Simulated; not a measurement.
# Co6W2, r2SCAN: a self-consistent calculation at fixed positions

Program: an electronic-structure code (development build), plane waves with its own PAW datasets. The cell is strained, with displaced atoms. It was generated, and needn't be a real material.

## Input

Lengths are in Å, energies in eV and positions fractional. Keys for the starting density, mixing and convergence are left out.

```yaml
crystal:
  lattice:
    - [2.579917, 4.48058, 0.0119]
    - [-2.564668, 4.471776, -0.008503]
    - [0.016418, 0.001578, 4.149672]
  atoms:
    - { symbol: Co, position: [0.822369, 0.866085, 0.232414] }
    - { symbol: Co, position: [0.184224, 0.679728, 0.773797] }
    - { symbol: Co, position: [0.298221, 0.869069, 0.270746] }
    - { symbol: Co, position: [0.20785, 0.149619, 0.713913] }
    - { symbol: Co, position: [0.78087, 0.396407, 0.243497] }
    - { symbol: Co, position: [0.716749, 0.112455, 0.699756] }
    - { symbol: W, position: [0.309029, 0.355301, 0.199171] }
    - { symbol: W, position: [0.64304, 0.635296, 0.735668] }
kpoints:
  mp_grid: { grid: [4, 4, 4], shift: [0.0, 0.5, 0.5] }
magnetization:
  spin_polarized: false
scf:
  occupations: { method: fermi_dirac }
  lower_state_search: "off"
hamiltonian:
  pseudopotentials: { kind: paw }
  xc: r2scan
basis:
  ecutwfc: 500
```

## Result

- Free energy: -51580.5639 eV per cell, -6447.5705 eV per atom (its zero depends on the PAW datasets)
- Energy extrapolated to zero smearing: -51580.4219 eV per cell
- Valence electrons: 130
- k-points at the start of the run: 32
- Spin: not polarised

Electrons near each atom are the smooth valence density's integral over a sphere (radii in Å: Co 1.39, W 1.40). The spheres may overlap, only waves up to 11 Å⁻¹ are summed, and the values aren't ionic charges.

| Atom | Electrons |
|---|---|
| Co 1 | 17.12 |
| Co 2 | 17.44 |
| Co 3 | 17.28 |
| Co 4 | 17.24 |
| Co 5 | 17.38 |
| Co 6 | 17.13 |
| W 7 | 12.64 |
| W 8 | 12.78 |

Long-wave Fourier components of the smooth valence density, as its integral over the cell times exp(-iG·r), in electrons:

| h k l | d, Å | Re | Im |
|---|---|---|---|
| 1 1 0 | 4.476 | 8.68 | -1.12 |
| 1 0 0 | 4.467 | 1.49 | -1.21 |
| 0 1 0 | 4.454 | 8.64 | 4.33 |
| 0 0 1 | 4.150 | -3.06 | -0.56 |
| 1 0 1 | 3.051 | 12.8 | -2.76 |
| 0 1 -1 | 3.046 | -13.5 | 0.06 |
| 1 1 1 | 3.044 | -8.82 | 6.67 |
| 1 1 -1 | 3.042 | 6.73 | 3.65 |
| 1 0 -1 | 3.029 | -9.53 | -1.68 |
| 0 1 1 | 3.026 | -0.69 | 7.47 |
| 2 1 0 | 2.585 | -11.1 | 9.71 |
| 1 2 0 | 2.578 | -10.8 | 16.6 |
| 1 -1 0 | 2.572 | -6.17 | -4.85 |
| 2 2 0 | 2.238 | -35.4 | 2.16 |

This state isn't known to be the ground state.
